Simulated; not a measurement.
# Nb2Cu4Se8K2, r2SCAN: a self-consistent calculation at fixed positions

Program: an electronic-structure code (development build), plane waves with its own PAW datasets. The cell is a slab in vacuum. It was generated, and needn't be a real material.

## Input

Lengths are in Å, energies in eV and positions fractional. Keys for the starting density, mixing and convergence are left out.

```yaml
crystal:
  lattice:
    - [5.814121, 0.0, 0.0]
    - [-0.009943, -7.831172, 0.0]
    - [0.0, 0.0, 24.60457282]
  atoms:
    - { symbol: Nb, position: [0.449705, 0.760225, 0.43367565] }
    - { symbol: Nb, position: [0.945152, 0.257897, 0.65197255] }
    - { symbol: Cu, position: [0.416076, 0.990862, 0.34665604] }
    - { symbol: Cu, position: [0.41856, 0.504565, 0.34546424] }
    - { symbol: Se, position: [0.702842, 0.743547, 0.35314706] }
    - { symbol: Se, position: [0.692905, 0.249696, 0.34623259] }
    - { symbol: K, position: [0.1911, 0.745882, 0.5937268] }
    - { symbol: K, position: [0.696202, 0.250563, 0.48802364] }
    - { symbol: Se, position: [0.683911, 0.746774, 0.51431625] }
    - { symbol: Se, position: [0.183304, 0.239918, 0.57066331] }
    - { symbol: Cu, position: [0.947708, 0.74923, 0.43019109] }
    - { symbol: Cu, position: [0.417968, 0.245524, 0.65416354] }
    - { symbol: Se, position: [0.205007, 0.005949, 0.43062479] }
    - { symbol: Se, position: [0.695858, 0.990325, 0.65453576] }
    - { symbol: Se, position: [0.186702, 0.489089, 0.43295101] }
    - { symbol: Se, position: [0.681814, 0.505705, 0.65433906] }
kpoints:
  mp_grid: { grid: [3, 3, 1], shift: [0.0, 0.5, 0.0] }
magnetization:
  spin_polarized: false
scf:
  occupations: { method: fermi_dirac, width: 0.029 }
  lower_state_search: "off"
hamiltonian:
  pseudopotentials: { kind: paw }
  xc: r2scan
efield:
  axis: 3
  dipole_correction: true
basis:
  ecutwfc: 500
```

## Result

- Free energy: -82568.6955 eV per cell, -5160.5435 eV per atom (its zero depends on the PAW datasets)
- Energy extrapolated to zero smearing: -82568.6607 eV per cell
- Valence electrons: 248
- k-points at the start of the run: 5
- Spin: not polarised

Electrons near each atom are the smooth valence density's integral over a sphere (radii in Å: Nb 1.40, Cu 1.40, Se 1.40, K 1.40). The spheres may overlap, only waves up to 11 Å⁻¹ are summed, and the values aren't ionic charges.

| Atom | Electrons |
|---|---|
| Nb 1 | 11.40 |
| Nb 2 | 11.20 |
| Cu 3 | 18.29 |
| Cu 4 | 18.23 |
| Se 5 | 15.14 |
| Se 6 | 14.83 |
| K 7 | 7.79 |
| K 8 | 7.78 |
| Se 9 | 15.09 |
| Se 10 | 15.06 |
| Cu 11 | 18.58 |
| Cu 12 | 18.38 |
| Se 13 | 15.14 |
| Se 14 | 14.96 |
| Se 15 | 15.00 |
| Se 16 | 15.02 |

Long-wave Fourier components of the smooth valence density, as its integral over the cell times exp(-iG·r), in electrons:

| h k l | d, Å | Re | Im |
|---|---|---|---|
| 0 0 1 | 24.605 | -180 | -18.5 |
| 0 0 2 | 12.302 | 32.4 | 31.9 |
| 0 0 3 | 8.201 | 81.2 | -36.3 |
| 0 1 0 | 7.831 | 0.41 | 1.27 |
| 0 1 1 | 7.462 | 34.8 | -10.4 |
| 0 1 -1 | 7.462 | -35.9 | -11.1 |
| 0 1 2 | 6.606 | -48.0 | 28.5 |
| 0 1 -2 | 6.606 | 49.2 | 28.8 |
| 0 0 4 | 6.151 | -88.4 | 31.9 |
| 1 0 0 | 5.814 | -39.4 | 7.05 |
| 0 1 3 | 5.664 | 35.3 | -34.5 |
| 0 1 -3 | 5.664 | -35.6 | -33.7 |
| 1 0 1 | 5.658 | 6.47 | 17.2 |
| 1 0 -1 | 5.658 | 29.0 | -14.0 |

This state isn't known to be the ground state.
